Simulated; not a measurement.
# Li4Pt4, BLYP: a self-consistent calculation at fixed positions

Program: an electronic-structure code (development build), plane waves with its own PAW datasets. The cell is strained, with displaced atoms. It was generated, and needn't be a real material.

## Input

Lengths are in Å, energies in eV and positions fractional. Keys for the starting density, mixing and convergence are left out.

```yaml
crystal:
  lattice:
    - [4.016698, 2.385203, -0.009601]
    - [-2.824397, 5.024321, 0.129031]
    - [-0.057408, 0.082259, 4.166292]
  atoms:
    - { symbol: Li, position: [0.10519, 0.289925, 0.495529] }
    - { symbol: Li, position: [0.131086, 0.769179, 0.48985] }
    - { symbol: Li, position: [0.638617, 0.987742, 0.496813] }
    - { symbol: Li, position: [0.696539, 0.503841, 0.566464] }
    - { symbol: Pt, position: [0.97559, 0.02079, 0.977187] }
    - { symbol: Pt, position: [0.961011, 0.49384, 0.047658] }
    - { symbol: Pt, position: [0.509147, 0.254485, 0.000558] }
    - { symbol: Pt, position: [0.450438, 0.746683, 0.97243] }
kpoints:
  mp_grid: { grid: [4, 3, 4], shift: [0.0, 0.5, 0.5] }
magnetization:
  spin_polarized: false
scf:
  occupations: { method: gaussian, width: 0.0127 }
  lower_state_search: "off"
hamiltonian:
  pseudopotentials: { kind: paw }
  xc: blyp
basis:
  ecutwfc: 420
```

## Result

- Free energy: -51020.9377 eV per cell, -6377.6172 eV per atom (its zero depends on the PAW datasets)
- Energy extrapolated to zero smearing: -51020.9377 eV per cell
- Valence electrons: 84
- k-points at the start of the run: 24
- Spin: not polarised

Electrons near each atom are the smooth valence density's integral over a sphere (radii in Å: Li 1.40, Pt 1.40). The spheres may overlap, only waves up to 11 Å⁻¹ are summed, and the values aren't ionic charges.

| Atom | Electrons |
|---|---|
| Li 1 | 3.25 |
| Li 2 | 3.11 |
| Li 3 | 3.08 |
| Li 4 | 3.37 |
| Pt 5 | 17.07 |
| Pt 6 | 17.14 |
| Pt 7 | 17.08 |
| Pt 8 | 17.01 |

Long-wave Fourier components of the smooth valence density, as its integral over the cell times exp(-iG·r), in electrons:

| h k l | d, Å | Re | Im |
|---|---|---|---|
| 0 1 0 | 5.757 | -1.21 | -2.30 |
| 1 0 0 | 4.670 | 1.26 | 2.96 |
| 0 0 1 | 4.163 | 45.3 | 0.91 |
| 1 1 0 | 3.670 | 5.01 | -3.20 |
| 1 -1 0 | 3.585 | -5.23 | 0.49 |
| 0 1 1 | 3.450 | -2.21 | 2.05 |
| 0 1 -1 | 3.301 | 1.79 | -6.66 |
| 1 0 -1 | 3.115 | -1.68 | 4.89 |
| 1 0 1 | 3.100 | -0.99 | -2.82 |
| 0 2 0 | 2.879 | -0.10 | -0.20 |
| 1 1 1 | 2.789 | 7.14 | 3.64 |
| 1 -1 -1 | 2.762 | -0.03 | -4.08 |
| 1 1 -1 | 2.719 | 3.86 | -6.45 |
| 1 -1 1 | 2.674 | -3.93 | 4.05 |

This state isn't known to be the ground state.
